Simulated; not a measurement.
# Ni2CeCl6, a composed functional: a self-consistent calculation at fixed positions

Program: an electronic-structure code (development build), plane waves with its own PAW datasets. The cell is a crystal's, with a point defect. It was generated, and needn't be a real material.

## Input

Lengths are in Å, energies in eV and positions fractional. Keys for the starting density, mixing and convergence are left out.

```yaml
crystal:
  lattice:
    - [-0.102197, 5.36931, 5.408861]
    - [5.36414, 0.002131, 5.304533]
    - [5.156661, 5.057503, 0.20961]
  atoms:
    - { symbol: Ni, position: [0.280037, 0.250174, 0.236364] }
    - { symbol: Ce, position: [0.73047, 0.754585, 0.766374] }
    - { symbol: Ni, position: [0.498076, 0.500639, 0.507334] }
    - { symbol: Cl, position: [0.292992, 0.740925, 0.261952] }
    - { symbol: Cl, position: [0.276951, 0.716474, 0.740008] }
    - { symbol: Cl, position: [0.7176, 0.283185, 0.724561] }
    - { symbol: Cl, position: [0.741662, 0.292399, 0.28208] }
    - { symbol: Cl, position: [0.292238, 0.292804, 0.70456] }
    - { symbol: Cl, position: [0.726657, 0.721679, 0.283645] }
kpoints:
  mp_grid: { grid: [3, 3, 3], shift: [0.5, 0.5, 0.0] }
magnetization:
  spin_polarized: false
scf:
  occupations: { method: fermi_dirac, width: 0.0876 }
  lower_state_search: "off"
hamiltonian:
  pseudopotentials: { kind: paw }
  xc:
    exchange: { pbe: { weight: 1.0, kappa: 0.531, mu: 0.2406 } }
    correlation: pbe
basis:
  ecutwfc: 420
```

## Result

- Free energy: -24753.9212 eV per cell, -2750.4357 eV per atom (its zero depends on the PAW datasets)
- Energy extrapolated to zero smearing: -24753.5079 eV per cell
- Valence electrons: 90
- k-points at the start of the run: 14
- Spin: not polarised

Electrons near each atom are the smooth valence density's integral over a sphere (radii in Å: Ni 1.38, Ce 1.40, Cl 1.28). The spheres may overlap, only waves up to 11 Å⁻¹ are summed, and the values aren't ionic charges.

| Atom | Electrons |
|---|---|
| Ni 1 | 16.65 |
| Ce 2 | 9.04 |
| Ni 3 | 17.76 |
| Cl 4 | 6.14 |
| Cl 5 | 6.12 |
| Cl 6 | 6.15 |
| Cl 7 | 6.15 |
| Cl 8 | 6.18 |
| Cl 9 | 6.14 |

Long-wave Fourier components of the smooth valence density, as its integral over the cell times exp(-iG·r), in electrons:

| h k l | d, Å | Re | Im |
|---|---|---|---|
| 1 0 0 | 6.270 | -27.4 | -7.38 |
| 1 1 1 | 6.109 | -22.6 | 9.14 |
| 0 1 0 | 6.102 | -23.3 | -7.38 |
| 0 0 1 | 5.789 | -19.8 | -7.21 |
| 0 1 1 | 5.304 | 4.27 | -0.52 |
| 1 1 0 | 5.244 | 4.52 | 1.25 |
| 1 0 1 | 5.198 | 4.02 | -0.84 |
| 1 -1 0 | 3.829 | 27.5 | -1.78 |
| 2 1 1 | 3.809 | 27.4 | -3.93 |
| 1 2 1 | 3.772 | 28.3 | -1.26 |
| 1 0 -1 | 3.687 | 26.7 | -1.75 |
| 1 1 2 | 3.606 | 27.4 | -0.44 |
| 0 1 -1 | 3.584 | 27.3 | 1.78 |
| 0 2 1 | 3.245 | -14.2 | 9.20 |

This state isn't known to be the ground state.
